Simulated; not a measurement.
# Fe2Sb4, PBE: a self-consistent calculation at fixed positions

Program: an electronic-structure code (development build), plane waves with its own PAW datasets. The cell is disordered. It was generated, and needn't be a real material.

## Input

Lengths are in Å, energies in eV and positions fractional. Keys for the starting density, mixing and convergence are left out.

```yaml
crystal:
  lattice:
    - [4.503945, -0.418053, -0.093873]
    - [0.264526, 5.392045, -0.764834]
    - [0.265916, 0.622138, 5.408621]
  atoms:
    - { symbol: Fe, position: [0.256526, 0.02923, 0.87131] }
    - { symbol: Fe, position: [0.314554, 0.20389, 0.345209] }
    - { symbol: Sb, position: [0.76381, 0.973613, 0.584504] }
    - { symbol: Sb, position: [0.830751, 0.479544, 0.479712] }
    - { symbol: Sb, position: [0.768967, 0.322476, 0.978266] }
    - { symbol: Sb, position: [0.738701, 0.818863, 0.088861] }
kpoints:
  mp_grid: { grid: [4, 4, 4], shift: [0.5, 0.5, 0.0] }
magnetization:
  spin_polarized: false
scf:
  occupations: { method: fermi_dirac }
  lower_state_search: "off"
hamiltonian:
  pseudopotentials: { kind: paw }
  xc: pbe
basis:
  ecutwfc: 420
```

## Result

- Free energy: -34893.1847 eV per cell, -5815.5308 eV per atom (its zero depends on the PAW datasets)
- Energy extrapolated to zero smearing: -34893.0380 eV per cell
- Valence electrons: 92
- k-points at the start of the run: 32
- Spin: not polarised

Electrons near each atom are the smooth valence density's integral over a sphere (radii in Å: Fe 1.40, Sb 1.40). The spheres may overlap, only waves up to 11 Å⁻¹ are summed, and the values aren't ionic charges.

| Atom | Electrons |
|---|---|
| Fe 1 | 15.45 |
| Fe 2 | 15.32 |
| Sb 3 | 13.32 |
| Sb 4 | 13.26 |
| Sb 5 | 13.28 |
| Sb 6 | 13.26 |

Long-wave Fourier components of the smooth valence density, as its integral over the cell times exp(-iG·r), in electrons:

| h k l | d, Å | Re | Im |
|---|---|---|---|
| 0 0 1 | 5.449 | 1.64 | -1.63 |
| 0 1 0 | 5.447 | 17.8 | -15.7 |
| 1 0 0 | 4.520 | 1.18 | 18.1 |
| 0 1 -1 | 3.898 | 10.5 | -5.88 |
| 0 1 1 | 3.808 | 4.07 | 13.6 |
| 1 -1 0 | 3.548 | 7.20 | -17.1 |
| 1 0 1 | 3.507 | -2.98 | 2.90 |
| 1 0 -1 | 3.451 | -2.05 | -5.13 |
| 1 1 0 | 3.412 | -20.2 | -11.7 |
| 1 -1 1 | 3.012 | -2.68 | -12.8 |
| 1 -1 -1 | 2.936 | -1.74 | 6.10 |
| 1 1 -1 | 2.895 | 2.72 | -22.5 |
| 1 1 1 | 2.889 | 14.5 | 2.84 |
| 0 0 2 | 2.724 | 18.9 | 10.6 |

This state isn't known to be the ground state.
